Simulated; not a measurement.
# RbTe, r2SCAN with spin-orbit coupling: a self-consistent calculation at fixed positions

Program: an electronic-structure code (development build), plane waves with its own PAW datasets. The cell is a known structure type with other elements put in, then strained and with its atoms displaced. It was generated, and needn't be a real material.

## Input

Lengths are in Å, energies in eV and positions fractional. Keys for the starting density, mixing and convergence are left out.

```yaml
crystal:
  lattice:
    - [-0.037854, 3.442173, 3.418476]
    - [3.351866, -0.032182, 3.412805]
    - [3.351087, 3.435722, -0.031402]
  atoms:
    - { symbol: Rb, position: [0.987212, 0.179482, 0.972322] }
    - { symbol: Te, position: [0.610593, 0.540966, 0.455712] }
kpoints:
  mp_grid: { grid: [5, 5, 5], shift: [0.5, 0.5, 0.0] }
magnetization:
  noncollinear: true
  spin_orbit: true
scf:
  occupations: { method: fermi_dirac }
hamiltonian:
  pseudopotentials: { kind: paw_fr }
  xc: r2scan
basis:
  ecutwfc: 500
```

## Result

- Free energy: -10257.6596 eV per cell, -5128.8298 eV per atom (its zero depends on the PAW datasets)
- Energy extrapolated to zero smearing: -10257.5983 eV per cell
- Valence electrons: 25
- k-points at the start of the run: 63
- Spin: spinor wavefunctions, with every site's spin moment under 0.01 μB

Electrons near each atom are the smooth valence density's integral over a sphere (radii in Å: Rb 1.40, Te 1.40). The spheres may overlap, only waves up to 11 Å⁻¹ are summed, and the values aren't ionic charges.

| Atom | Electrons |
|---|---|
| Rb 1 | 7.56 |
| Te 2 | 14.12 |

Long-wave Fourier components of the smooth valence density, as its integral over the cell times exp(-iG·r), in electrons:

| h k l | d, Å | Re | Im |
|---|---|---|---|
| 1 0 0 | 3.967 | -3.35 | 7.84 |
| 0 1 0 | 3.957 | -8.78 | -2.06 |
| 0 0 1 | 3.956 | -5.66 | -2.21 |
| 1 1 1 | 3.908 | -5.44 | 2.96 |
| 1 0 1 | 3.455 | 14.4 | -3.05 |
| 1 1 0 | 3.431 | 8.49 | -12.7 |
| 0 1 1 | 3.370 | 13.2 | -3.62 |
| 0 1 -1 | 2.444 | 7.34 | -6.79 |
| 1 -1 0 | 2.426 | 7.92 | -0.44 |
| 2 1 1 | 2.425 | 3.60 | -9.51 |
| 1 0 -1 | 2.418 | 7.17 | -6.51 |
| 1 1 2 | 2.399 | 9.13 | -4.75 |
| 1 2 1 | 2.391 | 3.25 | -8.60 |
| 1 -1 1 | 2.086 | -5.81 | 3.08 |

A later search on this cell and these settings reached a state 23 meV per atom lower, so the state above isn't the ground state.
